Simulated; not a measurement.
# Bi4H4Rh, r2SCAN: a self-consistent calculation at fixed positions

Program: an electronic-structure code (development build), plane waves with its own PAW datasets. The cell is a known structure type with other elements put in, at an estimated volume. It was generated, and needn't be a real material.

## Input

Lengths are in Å, energies in eV and positions fractional. Keys for the starting density, mixing and convergence are left out.

```yaml
crystal:
  lattice:
    - [0.0, 0.0, 5.08402777]
    - [3.91716116, -3.91716116, 2.54201339]
    - [3.91716116, 3.91716116, -2.54201339]
  atoms:
    - { symbol: Bi, position: [0.211, 0.184, 0.606] }
    - { symbol: Bi, position: [0.395, 0.394, 0.184] }
    - { symbol: Bi, position: [0.789, 0.816, 0.394] }
    - { symbol: Bi, position: [0.605, 0.606, 0.816] }
    - { symbol: H, position: [0.292, 0.774, 0.358] }
    - { symbol: H, position: [0.066, 0.642, 0.774] }
    - { symbol: H, position: [0.708, 0.226, 0.642] }
    - { symbol: H, position: [0.934, 0.358, 0.226] }
    - { symbol: Rh, position: [0.0, 0.0, 0.0] }
kpoints:
  mp_grid: { grid: [4, 3, 3], shift: [0.5, 0.0, 0.0] }
magnetization:
  spin_polarized: false
scf:
  occupations: { method: gaussian, width: 0.0133 }
  lower_state_search: "off"
hamiltonian:
  pseudopotentials: { kind: paw }
  xc: r2scan
basis:
  ecutwfc: 500
```

## Result

- Free energy: -56116.4242 eV per cell, -6235.1582 eV per atom (its zero depends on the PAW datasets)
- Energy extrapolated to zero smearing: -56116.4242 eV per cell
- Valence electrons: 81
- k-points at the start of the run: 18
- Spin: not polarised

Electrons near each atom are the smooth valence density's integral over a sphere (radii in Å: Bi 1.40, H 0.66, Rh 1.40). The spheres may overlap, only waves up to 11 Å⁻¹ are summed, and the values aren't ionic charges.

| Atom | Electrons |
|---|---|
| Bi 1 | 12.71 |
| Bi 2 | 12.71 |
| Bi 3 | 12.71 |
| Bi 4 | 12.71 |
| H 5 | 0.55 |
| H 6 | 0.55 |
| H 7 | 0.55 |
| H 8 | 0.55 |
| Rh 9 | 15.86 |

Long-wave Fourier components of the smooth valence density, as its integral over the cell times exp(-iG·r), in electrons:

| h k l | d, Å | Re | Im |
|---|---|---|---|
| 0 0 1 | 5.540 | 4.69 | 0.00 |
| 0 1 0 | 5.540 | 4.70 | 0.00 |
| 1 0 0 | 4.265 | 2.91 | 0.00 |
| 1 0 -1 | 4.265 | 2.93 | 0.00 |
| 1 1 0 | 4.265 | 2.91 | 0.00 |
| 1 1 -1 | 4.265 | 2.92 | 0.00 |
| 0 1 -1 | 3.917 | -0.04 | 0.00 |
| 0 1 1 | 3.917 | -0.02 | 0.00 |
| 1 0 1 | 2.885 | 3.26 | 0.00 |
| 1 0 -2 | 2.885 | 37.9 | 0.00 |
| 1 1 1 | 2.885 | 37.8 | 0.00 |
| 1 1 -2 | 2.885 | 3.25 | 0.00 |
| 1 2 -1 | 2.885 | 37.8 | 0.00 |
| 1 -1 0 | 2.885 | 37.8 | 0.00 |

This state isn't known to be the ground state.
